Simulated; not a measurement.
# Sb3AgHf2, a composed functional: a self-consistent calculation at fixed positions

Program: an electronic-structure code (development build), plane waves with its own PAW datasets. The cell is a known structure type with other elements put in, at an estimated volume. It was generated, and needn't be a real material.

## Input

Lengths are in Å, energies in eV and positions fractional. Keys for the starting density, mixing and convergence are left out.

```yaml
crystal:
  lattice:
    - [3.960524, 0.0, 0.0]
    - [0.0, 3.960524, 0.0]
    - [0.0, 0.0, 8.680007]
  atoms:
    - { symbol: Sb, position: [0.5, 0.5, 0.0] }
    - { symbol: Ag, position: [0.0, 0.0, 0.0] }
    - { symbol: Hf, position: [0.0, 0.5, 0.734] }
    - { symbol: Hf, position: [0.5, 0.0, 0.266] }
    - { symbol: Sb, position: [0.0, 0.5, 0.382] }
    - { symbol: Sb, position: [0.5, 0.0, 0.618] }
kpoints:
  mp_grid: { grid: [5, 5, 2], shift: [0.5, 0.5, 0.5] }
magnetization:
  spin_polarized: false
scf:
  occupations: { method: gaussian, width: 0.0727 }
  lower_state_search: "off"
hamiltonian:
  pseudopotentials: { kind: paw }
  xc:
    exchange: { pbe: { weight: 1.0, kappa: 0.468, mu: 0.1533 } }
    correlation: lyp
basis:
  ecutwfc: 420
```

## Result

- Free energy: -57993.0855 eV per cell, -9665.5142 eV per atom (its zero depends on the PAW datasets)
- Energy extrapolated to zero smearing: -57993.0823 eV per cell
- Valence electrons: 116
- k-points at the start of the run: 6
- Spin: not polarised

Electrons near each atom are the smooth valence density's integral over a sphere (radii in Å: Sb 1.40, Ag 1.40, Hf 1.40). The spheres may overlap, only waves up to 11 Å⁻¹ are summed, and the values aren't ionic charges.

| Atom | Electrons |
|---|---|
| Sb 1 | 13.30 |
| Ag 2 | 18.25 |
| Hf 3 | 23.92 |
| Hf 4 | 23.92 |
| Sb 5 | 13.26 |
| Sb 6 | 13.26 |

Long-wave Fourier components of the smooth valence density, as its integral over the cell times exp(-iG·r), in electrons:

| h k l | d, Å | Re | Im |
|---|---|---|---|
| 0 0 1 | 8.680 | 6.42 | 0.00 |
| 0 0 2 | 4.340 | -12.4 | 0.00 |
| 0 1 0 | 3.961 | 3.96 | 0.00 |
| 1 0 0 | 3.961 | 3.96 | 0.00 |
| 0 1 1 | 3.603 | 3.94 | -24.6 |
| 0 1 -1 | 3.603 | 3.94 | 24.6 |
| 1 0 1 | 3.603 | 3.94 | 24.6 |
| 1 0 -1 | 3.603 | 3.94 | -24.6 |
| 0 1 2 | 2.925 | 3.70 | -10.6 |
| 0 1 -2 | 2.925 | 3.70 | 10.6 |
| 1 0 2 | 2.925 | 3.70 | 10.6 |
| 1 0 -2 | 2.925 | 3.70 | -10.6 |
| 0 0 3 | 2.893 | 41.5 | 0.00 |
| 1 1 0 | 2.800 | -29.4 | 0.00 |

This state isn't known to be the ground state.
